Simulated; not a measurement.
# Li2CaF8Hf, a composed functional: a self-consistent calculation at fixed positions

Program: an electronic-structure code (development build), plane waves with its own PAW datasets. The cell is strained, with displaced atoms. It was generated, and needn't be a real material.

## Input

Lengths are in Å, energies in eV and positions fractional. Keys for the starting density, mixing and convergence are left out.

```yaml
crystal:
  lattice:
    - [-0.019435, 5.294158, 0.051348]
    - [5.173673, -0.019435, -0.015016]
    - [2.592594, 2.584444, -5.284572]
  atoms:
    - { symbol: Li, position: [0.509417, 0.512744, 0.00245] }
    - { symbol: Ca, position: [0.022056, 0.007423, 0.983584] }
    - { symbol: F, position: [0.545111, 0.701164, 0.181271] }
    - { symbol: F, position: [0.295471, 0.746018, 0.818411] }
    - { symbol: F, position: [0.258814, 0.117039, 0.174111] }
    - { symbol: F, position: [0.872751, 0.440573, 0.829523] }
    - { symbol: F, position: [0.003253, 0.61129, 0.353905] }
    - { symbol: F, position: [0.392614, 0.370535, 0.629069] }
    - { symbol: F, position: [0.638797, 0.042421, 0.367651] }
    - { symbol: F, position: [0.961013, 0.98842, 0.637026] }
    - { symbol: Hf, position: [0.261083, 0.751889, 0.498899] }
    - { symbol: Li, position: [0.734656, 0.239025, 0.521109] }
kpoints:
  mp_grid: { grid: [4, 4, 4], shift: [0.5, 0.5, 0.0] }
magnetization:
  spin_polarized: false
scf:
  occupations: { method: methfessel_paxton, width: 0.1955 }
  lower_state_search: "off"
hamiltonian:
  pseudopotentials: { kind: paw }
  xc: { exchange: { rpw86: 0.23, slater: 0.77 }, correlation: pbe }
basis:
  ecutwfc: 420
```

## Result

- Free energy: -24009.1277 eV per cell, -2000.7606 eV per atom (its zero depends on the PAW datasets)
- Energy extrapolated to zero smearing: -24009.1277 eV per cell
- Valence electrons: 98
- k-points at the start of the run: 32
- Spin: not polarised

Electrons near each atom are the smooth valence density's integral over a sphere (radii in Å: Li 1.40, Ca 1.40, F 0.96, Hf 1.40). The spheres may overlap, only waves up to 11 Å⁻¹ are summed, and the values aren't ionic charges.

| Atom | Electrons |
|---|---|
| Li 1 | 3.46 |
| Ca 2 | 8.53 |
| F 3 | 6.71 |
| F 4 | 6.71 |
| F 5 | 6.70 |
| F 6 | 6.68 |
| F 7 | 6.68 |
| F 8 | 6.72 |
| F 9 | 6.69 |
| F 10 | 6.70 |
| Hf 11 | 24.07 |
| Li 12 | 3.66 |

Long-wave Fourier components of the smooth valence density, as its integral over the cell times exp(-iG·r), in electrons:

| h k l | d, Å | Re | Im |
|---|---|---|---|
| 0 0 1 | 5.302 | -19.8 | 0.48 |
| 1 0 0 | 4.774 | 3.15 | -23.8 |
| 1 0 1 | 4.699 | 6.05 | 22.0 |
| 0 1 1 | 4.660 | 4.30 | -21.5 |
| 0 1 0 | 4.639 | 5.49 | 22.9 |
| 1 -1 0 | 3.713 | -14.6 | 0.01 |
| 1 1 1 | 3.686 | -14.5 | -1.63 |
| 1 -1 -1 | 3.067 | 23.1 | -2.23 |
| 1 1 0 | 3.040 | 25.2 | -2.49 |
| 1 -1 1 | 3.016 | 23.5 | -1.77 |
| 1 1 2 | 3.013 | 23.6 | -0.59 |
| 1 0 -1 | 2.966 | 0.36 | 4.36 |
| 0 1 2 | 2.926 | -2.16 | 5.05 |
| 1 0 2 | 2.913 | -4.85 | -4.45 |

This state isn't known to be the ground state.
